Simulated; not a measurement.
# O2S6Na6P2, PBE: a self-consistent calculation at fixed positions

Program: an electronic-structure code (development build), plane waves with its own PAW datasets. The cell matches entry 1533013 of the Crystallography Open Database, at 1.030 times its volume per atom.

## Input

Lengths are in Å, energies in eV and positions fractional. Keys for the starting density, mixing and convergence are left out.

```yaml
crystal:
  lattice:
    - [4.803046, 5.831177, 0.0]
    - [4.803046, -5.831177, 0.0]
    - [0.0, 0.0, -5.991927]
  atoms:
    - { symbol: O, position: [0.803, 0.197, 0.3886] }
    - { symbol: O, position: [0.197, 0.803, 0.8886] }
    - { symbol: S, position: [0.6191, 0.3809, 0.7279] }
    - { symbol: S, position: [0.3809, 0.6191, 0.2279] }
    - { symbol: Na, position: [0.315, 0.0834, 0.7505] }
    - { symbol: Na, position: [0.685, 0.9166, 0.2505] }
    - { symbol: Na, position: [0.9166, 0.685, 0.7505] }
    - { symbol: Na, position: [0.0834, 0.315, 0.2505] }
    - { symbol: S, position: [0.6894, 0.9548, 0.7747] }
    - { symbol: S, position: [0.3106, 0.0452, 0.2747] }
    - { symbol: S, position: [0.0452, 0.3106, 0.7747] }
    - { symbol: S, position: [0.9548, 0.6894, 0.2747] }
    - { symbol: P, position: [0.794, 0.206, 0.645] }
    - { symbol: P, position: [0.206, 0.794, 0.145] }
    - { symbol: Na, position: [0.3684, 0.6316, 0.7062] }
    - { symbol: Na, position: [0.6316, 0.3684, 0.2062] }
kpoints:
  mp_grid: { grid: [3, 3, 3], shift: [0.5, 0.5, 0.5] }
magnetization:
  spin_polarized: false
scf:
  occupations: { method: fermi_dirac }
  lower_state_search: "off"
hamiltonian:
  pseudopotentials: { kind: paw }
  xc: pbe
basis:
  ecutwfc: 420
```

## Result

- Free energy: -16991.9047 eV per cell, -1061.9940 eV per atom (its zero depends on the PAW datasets)
- Energy extrapolated to zero smearing: -16991.9047 eV per cell
- Valence electrons: 112
- k-points at the start of the run: 8
- Spin: not polarised

Electrons near each atom are the smooth valence density's integral over a sphere (radii in Å: O 0.95, S 1.32, Na 1.40, P 1.39). The spheres may overlap, only waves up to 11 Å⁻¹ are summed, and the values aren't ionic charges.

| Atom | Electrons |
|---|---|
| O 1 | 5.88 |
| O 2 | 5.88 |
| S 3 | 5.45 |
| S 4 | 5.45 |
| Na 5 | 8.29 |
| Na 6 | 8.29 |
| Na 7 | 8.29 |
| Na 8 | 8.29 |
| S 9 | 5.45 |
| S 10 | 5.45 |
| S 11 | 5.45 |
| S 12 | 5.45 |
| P 13 | 6.51 |
| P 14 | 6.51 |
| Na 15 | 8.26 |
| Na 16 | 8.26 |

Long-wave Fourier components of the smooth valence density, as the integral over the cell of the density times exp(-iG·r), in electrons:

| h k l | d, Å | Re | Im |
|---|---|---|---|
| 0 1 0 | 7.415 | 1.10 | 0.00 |
| 1 0 0 | 7.415 | 1.10 | 0.00 |
| 1 -1 0 | 5.831 | -13.9 | 0.00 |
| 1 1 0 | 4.803 | 5.63 | 0.00 |
| 0 1 1 | 4.660 | -7.66 | 8.29 |
| 0 1 -1 | 4.660 | 7.66 | 8.29 |
| 1 0 1 | 4.660 | 7.66 | -8.29 |
| 1 0 -1 | 4.660 | -7.66 | -8.29 |
| 1 -1 1 | 4.179 | 9.51 | -7.29 |
| 1 -1 -1 | 4.179 | -9.51 | -7.29 |
| 0 2 0 | 3.707 | -14.2 | 0.00 |
| 2 0 0 | 3.707 | -14.2 | 0.00 |
| 1 -2 0 | 3.604 | -5.94 | 0.00 |
| 2 -1 0 | 3.604 | -5.94 | 0.00 |

This state isn't known to be the ground state.
